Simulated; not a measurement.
# Pt4Sb2Dy4, PBE: a self-consistent calculation at fixed positions

Program: an electronic-structure code (development build), plane waves with its own PAW datasets. The cell is a known structure type with other elements put in, then strained and with its atoms displaced. It was generated, and needn't be a real material.

## Input

Lengths are in Å, energies in eV and positions fractional. Keys for the starting density, mixing and convergence are left out.

```yaml
crystal:
  lattice:
    - [5.170091, 3.013214, 0.018364]
    - [5.151306, -2.981012, 0.023458]
    - [1.868668, 0.012808, -8.137616]
  atoms:
    - { symbol: Pt, position: [0.262211, 0.014694, 0.960186] }
    - { symbol: Pt, position: [0.038196, 0.700418, 0.50406] }
    - { symbol: Pt, position: [0.754182, 0.041256, 0.971935] }
    - { symbol: Pt, position: [0.999379, 0.283304, 0.487312] }
    - { symbol: Sb, position: [0.116229, 0.89178, 0.740161] }
    - { symbol: Sb, position: [0.858224, 0.167574, 0.268176] }
    - { symbol: Dy, position: [0.478684, 0.2235, 0.666563] }
    - { symbol: Dy, position: [0.8265, 0.495285, 0.864921] }
    - { symbol: Dy, position: [0.468536, 0.807231, 0.379835] }
    - { symbol: Dy, position: [0.260119, 0.469732, 0.146328] }
kpoints:
  mp_grid: { grid: [4, 4, 3], shift: [0.0, 0.5, 0.5] }
magnetization:
  spin_polarized: false
scf:
  occupations: { method: fermi_dirac }
  lower_state_search: "off"
hamiltonian:
  pseudopotentials: { kind: paw }
  xc: pbe
basis:
  ecutwfc: 420
```

## Result

- Free energy: -105476.8916 eV per cell, -10547.6892 eV per atom (its zero depends on the PAW datasets)
- Energy extrapolated to zero smearing: -105475.2699 eV per cell
- Valence electrons: 182
- k-points at the start of the run: 24
- Spin: not polarised

Electrons near each atom are the smooth valence density's integral over a sphere (radii in Å: Pt 1.40, Sb 1.40, Dy 1.40). The spheres may overlap, only waves up to 11 Å⁻¹ are summed, and the values aren't ionic charges.

| Atom | Electrons |
|---|---|
| Pt 1 | 16.99 |
| Pt 2 | 16.99 |
| Pt 3 | 16.99 |
| Pt 4 | 17.09 |
| Sb 5 | 13.36 |
| Sb 6 | 13.18 |
| Dy 7 | 17.86 |
| Dy 8 | 17.87 |
| Dy 9 | 17.85 |
| Dy 10 | 17.80 |

Long-wave Fourier components of the smooth valence density, as its integral over the cell times exp(-iG·r), in electrons:

| h k l | d, Å | Re | Im |
|---|---|---|---|
| 0 0 1 | 8.145 | -2.43 | 8.76 |
| 1 0 0 | 5.163 | 19.6 | -9.49 |
| 0 1 0 | 5.138 | 13.1 | -13.1 |
| 1 1 0 | 5.034 | 4.76 | -1.66 |
| 1 1 1 | 4.778 | -0.34 | -1.80 |
| 1 0 1 | 4.605 | -12.6 | 9.93 |
| 0 1 1 | 4.580 | 12.4 | -0.70 |
| 1 0 -1 | 4.152 | -0.97 | 2.37 |
| 0 1 -1 | 4.143 | 4.09 | -16.7 |
| 0 0 2 | 4.073 | 17.6 | 16.3 |
| 1 1 -1 | 3.915 | 3.92 | 8.58 |
| 1 1 2 | 3.574 | 38.0 | -9.00 |
| 1 0 2 | 3.392 | -9.99 | 6.76 |
| 0 1 2 | 3.379 | -12.3 | 18.3 |

This state isn't known to be the ground state.
